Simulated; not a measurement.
# NaLu2OsO6, r2SCAN50: a self-consistent calculation at fixed positions

Program: an electronic-structure code (development build), plane waves with its own PAW datasets. The cell is a known structure type with other elements put in, at an estimated volume. It was generated, and needn't be a real material.

## Input

Lengths are in Å, energies in eV and positions fractional. Keys for the starting density, mixing and convergence are left out.

```yaml
crystal:
  lattice:
    - [0.0, 3.929836, 3.929836]
    - [3.929836, 0.0, 3.929836]
    - [3.929836, 3.929836, 0.0]
  atoms:
    - { symbol: Na, position: [0.5, 0.5, 0.5] }
    - { symbol: Lu, position: [0.25, 0.25, 0.25] }
    - { symbol: Lu, position: [0.75, 0.75, 0.75] }
    - { symbol: Os, position: [0.0, 0.0, 0.0] }
    - { symbol: O, position: [0.776, 0.224, 0.224] }
    - { symbol: O, position: [0.224, 0.776, 0.224] }
    - { symbol: O, position: [0.224, 0.776, 0.776] }
    - { symbol: O, position: [0.776, 0.224, 0.776] }
    - { symbol: O, position: [0.224, 0.224, 0.776] }
    - { symbol: O, position: [0.776, 0.776, 0.224] }
kpoints:
  mp_grid: { grid: [2, 2, 2], shift: [0, 0, 0] }
magnetization:
  spin_polarized: false
scf:
  occupations: { method: fermi_dirac }
hamiltonian:
  pseudopotentials: { kind: paw }
  xc: r2scan50
basis:
  ecutwfc: 500
```

## Result

The hybrid ran on the mesh above. Its free energy and density were then corrected to a 4×4×4 mesh, by adding the change that an r2SCAN run showed between the two meshes.

- Free energy: -45752.8590 eV per cell, -4575.2859 eV per atom (its zero depends on the PAW datasets)
- Valence electrons: 111
- k-points at the start of the run: 3
- Spin: not polarised

Electrons near each atom are the smooth valence density's integral over a sphere (radii in Å: Na 1.40, Lu 1.40, Os 1.40, O 0.95). The spheres may overlap, only waves up to 11 Å⁻¹ are summed, and the values aren't ionic charges.

| Atom | Electrons |
|---|---|
| Na 1 | 8.98 |
| Lu 2 | 22.36 |
| Lu 3 | 22.36 |
| Os 4 | 18.18 |
| O 5 | 5.91 |
| O 6 | 5.91 |
| O 7 | 5.91 |
| O 8 | 5.91 |
| O 9 | 5.91 |
| O 10 | 5.91 |

Long-wave Fourier components of the smooth valence density, as its integral over the cell times exp(-iG·r), in electrons:

| h k l | d, Å | Re | Im |
|---|---|---|---|
| 0 0 1 | 4.538 | 9.41 | 0.00 |
| 0 1 0 | 4.538 | 9.41 | 0.00 |
| 1 0 0 | 4.538 | 9.41 | 0.00 |
| 1 1 1 | 4.538 | 9.41 | 0.00 |
| 0 1 1 | 3.930 | -9.33 | 0.00 |
| 1 0 1 | 3.930 | -9.33 | 0.00 |
| 1 1 0 | 3.930 | -9.33 | 0.00 |
| 0 1 -1 | 2.779 | 39.5 | 0.00 |
| 1 0 -1 | 2.779 | 39.5 | 0.00 |
| 1 1 2 | 2.779 | 39.5 | 0.00 |
| 1 2 1 | 2.779 | 39.5 | 0.00 |
| 1 -1 0 | 2.779 | 39.5 | 0.00 |
| 2 1 1 | 2.779 | 39.5 | 0.00 |
| 0 1 2 | 2.370 | -0.34 | 0.00 |

This state isn't known to be the ground state.
